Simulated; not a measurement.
# Cu4Si2Mg2S8, r2SCAN: a self-consistent calculation at fixed positions

Program: an electronic-structure code (development build), plane waves with its own PAW datasets. The cell is a slab in vacuum. It was generated, and needn't be a real material.

## Input

Lengths are in Å, energies in eV and positions fractional. Keys for the starting density, mixing and convergence are left out.

```yaml
crystal:
  lattice:
    - [6.172833, 0.0, 0.0]
    - [0.09622, -6.488695, 0.0]
    - [0.0, 0.0, 20.250267]
  atoms:
    - { symbol: Cu, position: [0.45959, 0.204576, 0.244] }
    - { symbol: Cu, position: [0.009622, 0.879872, 0.245788] }
    - { symbol: Cu, position: [0.501647, 0.18762, 0.050051] }
    - { symbol: Cu, position: [0.965614, 0.844363, 0.053585] }
    - { symbol: Si, position: [0.006986, 0.345318, 0.144378] }
    - { symbol: Si, position: [0.517795, 0.711138, 0.339081] }
    - { symbol: Mg, position: [0.492311, 0.707411, 0.143006] }
    - { symbol: Mg, position: [0.997845, 0.343837, 0.329888] }
    - { symbol: S, position: [0.126955, 0.160801, 0.242715] }
    - { symbol: S, position: [0.624292, 0.838504, 0.237927] }
    - { symbol: S, position: [0.138944, 0.165877, 0.066678] }
    - { symbol: S, position: [0.600197, 0.880899, 0.046325] }
    - { symbol: S, position: [0.655236, 0.336555, 0.136423] }
    - { symbol: S, position: [0.150041, 0.696628, 0.333816] }
    - { symbol: S, position: [0.118623, 0.659991, 0.145315] }
    - { symbol: S, position: [0.609305, 0.38472, 0.333684] }
kpoints:
  mp_grid: { grid: [3, 3, 1], shift: [0.5, 0.5, 0.0] }
magnetization:
  spin_polarized: false
scf:
  occupations: { method: fermi_dirac, width: 0.0185 }
  lower_state_search: "off"
hamiltonian:
  pseudopotentials: { kind: paw }
  xc: r2scan
basis:
  ecutwfc: 500
```

## Result

- Free energy: -38908.7433 eV per cell, -2431.7965 eV per atom (its zero depends on the PAW datasets)
- Energy extrapolated to zero smearing: -38908.7344 eV per cell
- Valence electrons: 152
- k-points at the start of the run: 5
- Spin: not polarised

Electrons near each atom are the smooth valence density's integral over a sphere (radii in Å: Cu 1.40, Si 1.40, Mg 1.40, S 1.32). The spheres may overlap, only waves up to 11 Å⁻¹ are summed, and the values aren't ionic charges.

| Atom | Electrons |
|---|---|
| Cu 1 | 18.63 |
| Cu 2 | 18.92 |
| Cu 3 | 18.80 |
| Cu 4 | 18.39 |
| Si 5 | 3.71 |
| Si 6 | 3.30 |
| Mg 7 | 9.28 |
| Mg 8 | 9.03 |
| S 9 | 5.89 |
| S 10 | 5.45 |
| S 11 | 5.48 |
| S 12 | 5.50 |
| S 13 | 5.48 |
| S 14 | 5.39 |
| S 15 | 5.51 |
| S 16 | 5.44 |

Long-wave Fourier components of the smooth valence density, as its integral over the cell times exp(-iG·r), in electrons:

| h k l | d, Å | Re | Im |
|---|---|---|---|
| 0 0 1 | 20.250 | 52.0 | -108 |
| 0 0 2 | 10.125 | -27.6 | -36.1 |
| 0 0 3 | 6.750 | 21.9 | -2.41 |
| 0 1 0 | 6.489 | 25.8 | -4.17 |
| 0 1 1 | 6.179 | 18.5 | -11.4 |
| 0 1 -1 | 6.179 | 25.7 | 16.2 |
| 1 0 0 | 6.172 | -1.04 | -2.58 |
| 1 0 1 | 5.904 | -12.5 | 2.13 |
| 1 0 -1 | 5.904 | -2.05 | 4.90 |
| 0 1 2 | 5.463 | 8.52 | -12.5 |
| 0 1 -2 | 5.463 | -3.98 | 19.2 |
| 1 0 2 | 5.270 | -3.04 | 18.3 |
| 1 0 -2 | 5.270 | -6.40 | -0.28 |
| 0 0 4 | 5.063 | 25.4 | -44.1 |

This state isn't known to be the ground state.
